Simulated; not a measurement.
# Gd2Rh2, r2SCAN: a self-consistent calculation at fixed positions

Program: an electronic-structure code (development build), plane waves with its own PAW datasets. The cell is strained, with displaced atoms. It was generated, and needn't be a real material.

## Input

Lengths are in Å, energies in eV and positions fractional. Keys for the starting density, mixing and convergence are left out.

```yaml
crystal:
  lattice:
    - [3.449068, -0.054961, -3.48624]
    - [-0.000514, 3.368809, 0.054447]
    - [3.349139, 0.053933, 3.386311]
  atoms:
    - { symbol: Gd, position: [0.004242, 0.009872, 0.059109] }
    - { symbol: Gd, position: [0.469252, 0.027157, 0.512003] }
    - { symbol: Rh, position: [0.966075, 0.54961, 0.492772] }
    - { symbol: Rh, position: [0.475282, 0.51237, 0.959359] }
kpoints:
  mp_grid: { grid: [4, 5, 4], shift: [0.5, 0.5, 0.5] }
magnetization:
  spin_polarized: false
scf:
  occupations: { method: fermi_dirac }
  lower_state_search: standard
hamiltonian:
  pseudopotentials: { kind: paw }
  xc: r2scan
basis:
  ecutwfc: 500
```

## Result

- Free energy: -31509.1674 eV per cell, -7877.2919 eV per atom (its zero depends on the PAW datasets)
- Energy extrapolated to zero smearing: -31509.0132 eV per cell
- Valence electrons: 70
- k-points at the start of the run: 40
- Spin: not polarised

Electrons near each atom are the smooth valence density's integral over a sphere (radii in Å: Gd 1.40, Rh 1.40). The spheres may overlap, only waves up to 11 Å⁻¹ are summed, and the values aren't ionic charges.

| Atom | Electrons |
|---|---|
| Gd 1 | 16.09 |
| Gd 2 | 16.07 |
| Rh 3 | 16.37 |
| Rh 4 | 16.33 |

Long-wave Fourier components of the smooth valence density, as its integral over the cell times exp(-iG·r), in electrons:

| h k l | d, Å | Re | Im |
|---|---|---|---|
| 1 0 0 | 4.903 | 0.11 | -2.33 |
| 0 0 1 | 4.762 | -1.37 | -1.15 |
| 1 0 -1 | 3.434 | -1.36 | 6.31 |
| 1 0 1 | 3.398 | -0.06 | -11.0 |
| 0 1 0 | 3.368 | -0.10 | 1.87 |
| 1 -1 0 | 2.805 | 1.74 | -5.93 |
| 0 1 1 | 2.779 | -0.79 | -6.16 |
| 1 1 0 | 2.747 | -0.02 | 0.69 |
| 0 1 -1 | 2.721 | -0.52 | 3.59 |
| 2 0 0 | 2.451 | 33.0 | 9.12 |
| 1 -1 -1 | 2.444 | 32.2 | 10.9 |
| 1 1 1 | 2.392 | 32.5 | -1.81 |
| 1 -1 1 | 2.391 | 30.7 | 8.28 |
| 0 0 2 | 2.381 | 30.2 | -1.92 |

This state isn't known to be the ground state.
